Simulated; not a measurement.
# TaAl3, PBE: a self-consistent calculation at fixed positions

Program: an electronic-structure code (development build), plane waves with its own PAW datasets. The cell is strained, with displaced atoms. It was generated, and needn't be a real material.

## Input

Lengths are in Å, energies in eV and positions fractional. Keys for the starting density, mixing and convergence are left out.

```yaml
crystal:
  lattice:
    - [0.017296, 3.843739, 0.021753]
    - [3.782175, 0.017296, -0.002961]
    - [1.903027, 1.906336, -4.143379]
  atoms:
    - { symbol: Ta, position: [0.532447, 0.516324, 0.012646] }
    - { symbol: Al, position: [0.980129, 0.989057, 0.012969] }
    - { symbol: Al, position: [0.809277, 0.283982, 0.481523] }
    - { symbol: Al, position: [0.228961, 0.72181, 0.508529] }
kpoints:
  mp_grid: { grid: [5, 5, 4], shift: [0.5, 0.5, 0.0] }
magnetization:
  spin_polarized: false
scf:
  occupations: { method: gaussian, width: 0.2368 }
  lower_state_search: "off"
hamiltonian:
  pseudopotentials: { kind: paw }
  xc: pbe
basis:
  ecutwfc: 420
```

## Result

- Free energy: -11545.2487 eV per cell, -2886.3122 eV per atom (its zero depends on the PAW datasets)
- Energy extrapolated to zero smearing: -11545.2402 eV per cell
- Valence electrons: 22
- k-points at the start of the run: 51
- Spin: not polarised

Electrons near each atom are the smooth valence density's integral over a sphere (radii in Å: Ta 1.40, Al 1.40). The spheres may overlap, only waves up to 11 Å⁻¹ are summed, and the values aren't ionic charges.

| Atom | Electrons |
|---|---|
| Ta 1 | 11.45 |
| Al 2 | 2.55 |
| Al 3 | 2.53 |
| Al 4 | 2.51 |

Long-wave Fourier components of the smooth valence density, as its integral over the cell times exp(-iG·r), in electrons:

| h k l | d, Å | Re | Im |
|---|---|---|---|
| 0 0 1 | 4.153 | 7.58 | -0.93 |
| 1 0 0 | 3.503 | -6.27 | 1.69 |
| 1 0 1 | 3.473 | -6.90 | 2.29 |
| 0 1 1 | 3.444 | -6.49 | 1.43 |
| 0 1 0 | 3.440 | -7.16 | 0.87 |
| 1 1 1 | 2.708 | 5.08 | -2.09 |
| 1 -1 0 | 2.684 | 5.37 | -0.50 |
| 1 1 0 | 2.276 | 4.12 | -1.30 |
| 1 -1 -1 | 2.263 | 4.27 | -0.09 |
| 1 1 2 | 2.261 | 3.80 | -1.91 |
| 1 0 -1 | 2.259 | -4.20 | 0.54 |
| 1 -1 1 | 2.244 | 4.15 | -0.76 |
| 0 1 2 | 2.236 | -4.00 | 1.06 |
| 1 0 2 | 2.234 | -3.85 | 1.48 |

This state isn't known to be the ground state.
